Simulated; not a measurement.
# Ga2Ni2, revPBE: a self-consistent calculation at fixed positions

Program: an electronic-structure code (development build), plane waves with its own PAW datasets. The cell is a known structure type with other elements put in, at an estimated volume, with no exact symmetry. It was generated, and needn't be a real material.

## Input

Lengths are in Å, energies in eV and positions fractional. Keys for the starting density, mixing and convergence are left out.

```yaml
crystal:
  lattice:
    - [-0.012242, 3.137095, 3.07858]
    - [3.009594, -0.017433, 3.083771]
    - [2.911482, 3.044174, 0.080679]
  atoms:
    - { symbol: Ga, position: [0.54065, 0.462773, 0.488932] }
    - { symbol: Ga, position: [0.030274, 0.983892, 0.976942] }
    - { symbol: Ni, position: [0.244445, 0.267714, 0.241622], spin: 1.77, spin_axis: [-0.32866, -0.3556, 0.87495] }
    - { symbol: Ni, position: [0.725328, 0.759988, 0.754725], spin: 1.77, spin_axis: [-0.95994, 0.11252, 0.25661] }
kpoints:
  mp_grid: { grid: [5, 5, 5], shift: [0.5, 0.0, 0.5] }
magnetization:
  noncollinear: true
  spin_orbit: false
scf:
  occupations: { method: fermi_dirac, width: 0.0705 }
hamiltonian:
  pseudopotentials: { kind: paw }
  xc: revpbe
basis:
  ecutwfc: 420
```

## Result

The moments were held by a constraint that the input above leaves out: spin_locking {"lock_directions": true}.

- Free energy: -19261.6566 eV per cell, -4815.4141 eV per atom (its zero depends on the PAW datasets)
- Energy extrapolated to zero smearing: -19261.6400 eV per cell
- Valence electrons: 62
- k-points at the start of the run: 63
- Spin: spinor wavefunctions, with every site's spin moment under 0.01 μB

Electrons near each atom are the smooth valence density's integral over a sphere (radii in Å: Ga 1.40, Ni 1.38). The spheres may overlap, only waves up to 11 Å⁻¹ are summed, and the values aren't ionic charges.

| Atom | Electrons |
|---|---|
| Ga 1 | 12.15 |
| Ga 2 | 12.12 |
| Ni 3 | 17.64 |
| Ni 4 | 17.64 |

Long-wave Fourier components of the smooth valence density, as its integral over the cell times exp(-iG·r), in electrons:

| h k l | d, Å | Re | Im |
|---|---|---|---|
| 0 1 0 | 3.551 | -0.49 | -1.23 |
| 1 0 0 | 3.539 | -1.62 | 0.46 |
| 1 1 1 | 3.522 | 1.26 | 0.10 |
| 0 0 1 | 3.399 | 1.11 | 0.74 |
| 1 0 1 | 3.097 | -9.26 | -5.10 |
| 1 1 0 | 3.039 | -9.13 | -1.24 |
| 0 1 1 | 2.964 | -9.71 | 7.00 |
| 2 1 1 | 2.197 | 36.9 | 0.04 |
| 1 -1 0 | 2.182 | 35.6 | -1.53 |
| 1 2 1 | 2.154 | 36.4 | 1.68 |
| 0 1 -1 | 2.142 | 36.4 | -1.30 |
| 1 1 2 | 2.103 | 35.9 | 2.95 |
| 1 0 -1 | 2.092 | 35.0 | -2.83 |
| 2 0 1 | 1.884 | 1.99 | 1.60 |
